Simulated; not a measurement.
# SrWCl3, PBEsol: a self-consistent calculation at fixed positions

Program: an electronic-structure code (development build), plane waves with its own PAW datasets. The cell is a known structure type with other elements put in, at an estimated volume. It was generated, and needn't be a real material.

## Input

Lengths are in Å, energies in eV and positions fractional. Keys for the starting density, mixing and convergence are left out.

```yaml
crystal:
  lattice:
    - [4.93922732, 0.0, 0.0]
    - [0.0, 4.93922732, 0.0]
    - [0.0, 0.0, 4.93922732]
  atoms:
    - { symbol: Sr, position: [0.0, 0.0, 0.0] }
    - { symbol: W, position: [0.5, 0.5, 0.5] }
    - { symbol: Cl, position: [0.5, 0.5, 0.0] }
    - { symbol: Cl, position: [0.0, 0.5, 0.5] }
    - { symbol: Cl, position: [0.5, 0.0, 0.5] }
kpoints:
  mp_grid: { grid: [4, 4, 4], shift: [0.5, 0.5, 0.5] }
magnetization:
  spin_polarized: false
scf:
  occupations: { method: methfessel_paxton, width: 0.0162 }
  lower_state_search: "off"
hamiltonian:
  pseudopotentials: { kind: paw }
  xc: pbesol
basis:
  ecutwfc: 420
```

## Result

- Free energy: -16933.2641 eV per cell, -3386.6528 eV per atom (its zero depends on the PAW datasets)
- Energy extrapolated to zero smearing: -16933.2643 eV per cell
- Valence electrons: 45
- k-points at the start of the run: 4
- Spin: not polarised

Electrons near each atom are the smooth valence density's integral over a sphere (radii in Å: Sr 1.40, W 1.40, Cl 1.28). The spheres may overlap, only waves up to 11 Å⁻¹ are summed, and the values aren't ionic charges.

| Atom | Electrons |
|---|---|
| Sr 1 | 7.87 |
| W 2 | 12.49 |
| Cl 3 | 6.31 |
| Cl 4 | 6.31 |
| Cl 5 | 6.31 |

Long-wave Fourier components of the smooth valence density, as its integral over the cell times exp(-iG·r), in electrons:

| h k l | d, Å | Re | Im |
|---|---|---|---|
| 0 0 1 | 4.939 | -9.35 | 0.00 |
| 0 1 0 | 4.939 | -9.35 | 0.00 |
| 1 0 0 | 4.939 | -9.35 | 0.00 |
| 0 1 1 | 3.493 | 9.71 | 0.00 |
| 0 1 -1 | 3.493 | 9.71 | 0.00 |
| 1 0 1 | 3.493 | 9.71 | 0.00 |
| 1 0 -1 | 3.493 | 9.71 | 0.00 |
| 1 1 0 | 3.493 | 9.71 | 0.00 |
| 1 -1 0 | 3.493 | 9.71 | 0.00 |
| 1 1 1 | 2.852 | 7.01 | 0.00 |
| 1 1 -1 | 2.852 | 7.01 | 0.00 |
| 1 -1 1 | 2.852 | 7.01 | 0.00 |
| 1 -1 -1 | 2.852 | 7.01 | 0.00 |
| 0 0 2 | 2.470 | 16.5 | 0.00 |

This state isn't known to be the ground state.
